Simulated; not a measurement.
# O8Mo2Hg2, PBEsol: a self-consistent calculation at fixed positions

Program: an electronic-structure code (development build), plane waves with its own PAW datasets. The cell matches entry 2107005 of the Crystallography Open Database, at 1.030 times its volume per atom.

## Input

Lengths are in Å, energies in eV and positions fractional. Keys for the starting density, mixing and convergence are left out.

```yaml
crystal:
  lattice:
    - [0.0, 6.114168, 0.0]
    - [5.696123, -3.057084, 0.0]
    - [1.972306, 0.0, -4.816157]
  atoms:
    - { symbol: O, position: [0.1888, 0.1964, 0.968] }
    - { symbol: O, position: [0.9924, 0.8036, 0.532] }
    - { symbol: O, position: [0.8112, 0.8036, 0.032] }
    - { symbol: O, position: [0.0076, 0.1964, 0.468] }
    - { symbol: O, position: [0.4782, 0.2282, 0.5312] }
    - { symbol: O, position: [0.25, 0.7718, 0.9688] }
    - { symbol: O, position: [0.5218, 0.7718, 0.4688] }
    - { symbol: O, position: [0.75, 0.2282, 0.0312] }
    - { symbol: Mo, position: [0.18801, 0.0, 0.75] }
    - { symbol: Mo, position: [0.81199, 0.0, 0.25] }
    - { symbol: Hg, position: [0.5, 0.5, 0.0] }
    - { symbol: Hg, position: [0.0, 0.5, 0.5] }
kpoints:
  mp_grid: { grid: [4, 4, 4], shift: [0.0, 0.0, 0.0] }
magnetization:
  spin_polarized: false
scf:
  occupations: { method: fermi_dirac, width: 0.0695 }
  lower_state_search: "off"
hamiltonian:
  pseudopotentials: { kind: paw }
  xc: pbesol
basis:
  ecutwfc: 420
```

## Result

- Free energy: -41614.9089 eV per cell, -3467.9091 eV per atom (its zero depends on the PAW datasets)
- Energy extrapolated to zero smearing: -41614.9089 eV per cell
- Valence electrons: 116
- k-points at the start of the run: 24
- Spin: not polarised

Electrons near each atom are the smooth valence density's integral over a sphere (radii in Å: O 0.95, Mo 1.40, Hg 1.40). The spheres may overlap, only waves up to 11 Å⁻¹ are summed, and the values aren't ionic charges.

| Atom | Electrons |
|---|---|
| O 1 | 5.69 |
| O 2 | 5.69 |
| O 3 | 5.69 |
| O 4 | 5.69 |
| O 5 | 5.67 |
| O 6 | 5.67 |
| O 7 | 5.67 |
| O 8 | 5.67 |
| Mo 9 | 13.92 |
| Mo 10 | 13.92 |
| Hg 11 | 18.58 |
| Hg 12 | 18.58 |

Long-wave Fourier components of the smooth valence density, as its integral over the cell times exp(-iG·r), in electrons:

| h k l | d, Å | Re | Im |
|---|---|---|---|
| 1 0 0 | 5.289 | 12.5 | 0.00 |
| 1 -1 0 | 5.289 | 12.5 | 0.00 |
| 0 1 0 | 5.271 | -1.34 | 0.00 |
| 1 0 1 | 3.955 | -4.73 | 0.00 |
| 1 -1 -1 | 3.955 | 4.73 | 0.00 |
| 1 0 -1 | 3.265 | -41.7 | 0.00 |
| 1 -1 1 | 3.265 | 41.7 | 0.00 |
| 1 1 1 | 3.071 | 39.6 | 0.00 |
| 1 -2 -1 | 3.071 | -39.6 | 0.00 |
| 2 -1 0 | 3.057 | -31.1 | 0.00 |
| 1 1 0 | 3.047 | 7.95 | 0.00 |
| 1 -2 0 | 3.047 | 7.95 | 0.00 |
| 2 0 0 | 2.644 | 14.8 | 0.00 |
| 2 -2 0 | 2.644 | 14.8 | 0.00 |

This state isn't known to be the ground state.
